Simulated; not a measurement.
# ScRh3Ge, LDA with spin-orbit coupling: a self-consistent calculation at fixed positions

Program: an electronic-structure code (development build), plane waves with its own PAW datasets. The cell is a known structure type with other elements put in, at an estimated volume. It was generated, and needn't be a real material.

## Input

Lengths are in Å, energies in eV and positions fractional. Keys for the starting density, mixing and convergence are left out.

```yaml
crystal:
  lattice:
    - [4.326398, 0.0, 0.0]
    - [0.0, 4.326398, 0.0]
    - [0.0, 0.0, 4.326398]
  atoms:
    - { symbol: Sc, position: [0.0, 0.0, 0.0] }
    - { symbol: Rh, position: [0.0, 0.5, 0.5], spin: 1, spin_axis: [0.0, 0.0, 1.0] }
    - { symbol: Rh, position: [0.5, 0.0, 0.5], spin: 1, spin_axis: [0.0, 0.0, 1.0] }
    - { symbol: Rh, position: [0.5, 0.5, 0.0], spin: 1, spin_axis: [0.0, 0.0, 1.0] }
    - { symbol: Ge, position: [0.5, 0.5, 0.5] }
kpoints:
  mp_grid: { grid: [4, 4, 4], shift: [0.5, 0.5, 0.5] }
magnetization:
  noncollinear: true
  spin_orbit: true
scf:
  occupations: { method: fermi_dirac }
hamiltonian:
  pseudopotentials: { kind: paw_fr }
  xc: lda
basis:
  ecutwfc: 420
```

## Result

- Free energy: -25146.1961 eV per cell, -5029.2392 eV per atom (its zero depends on the PAW datasets)
- Energy extrapolated to zero smearing: -25146.1882 eV per cell
- Valence electrons: 76
- k-points at the start of the run: 6
- Spin: spinor wavefunctions, with every site's spin moment under 0.01 μB

Electrons near each atom are the smooth valence density's integral over a sphere (radii in Å: Sc 1.40, Rh 1.40, Ge 1.40). The spheres may overlap, only waves up to 11 Å⁻¹ are summed, and the values aren't ionic charges.

| Atom | Electrons |
|---|---|
| Sc 1 | 9.37 |
| Rh 2 | 16.66 |
| Rh 3 | 16.66 |
| Rh 4 | 16.66 |
| Ge 5 | 15.25 |

Long-wave Fourier components of the smooth valence density, as its integral over the cell times exp(-iG·r), in electrons:

| h k l | d, Å | Re | Im |
|---|---|---|---|
| 0 0 1 | 4.326 | -16.9 | 0.00 |
| 0 1 0 | 4.326 | -16.9 | 0.00 |
| 1 0 0 | 4.326 | -16.9 | 0.00 |
| 0 1 1 | 3.059 | 5.18 | 0.00 |
| 0 1 -1 | 3.059 | 5.18 | 0.00 |
| 1 0 1 | 3.059 | 5.18 | 0.00 |
| 1 0 -1 | 3.059 | 5.18 | 0.00 |
| 1 1 0 | 3.059 | 5.18 | 0.00 |
| 1 -1 0 | 3.059 | 5.18 | 0.00 |
| 1 1 1 | 2.498 | 23.4 | 0.00 |
| 1 1 -1 | 2.498 | 23.4 | 0.00 |
| 1 -1 1 | 2.498 | 23.4 | 0.00 |
| 1 -1 -1 | 2.498 | 23.4 | 0.00 |
| 0 0 2 | 2.163 | 34.7 | 0.00 |

This state isn't known to be the ground state.
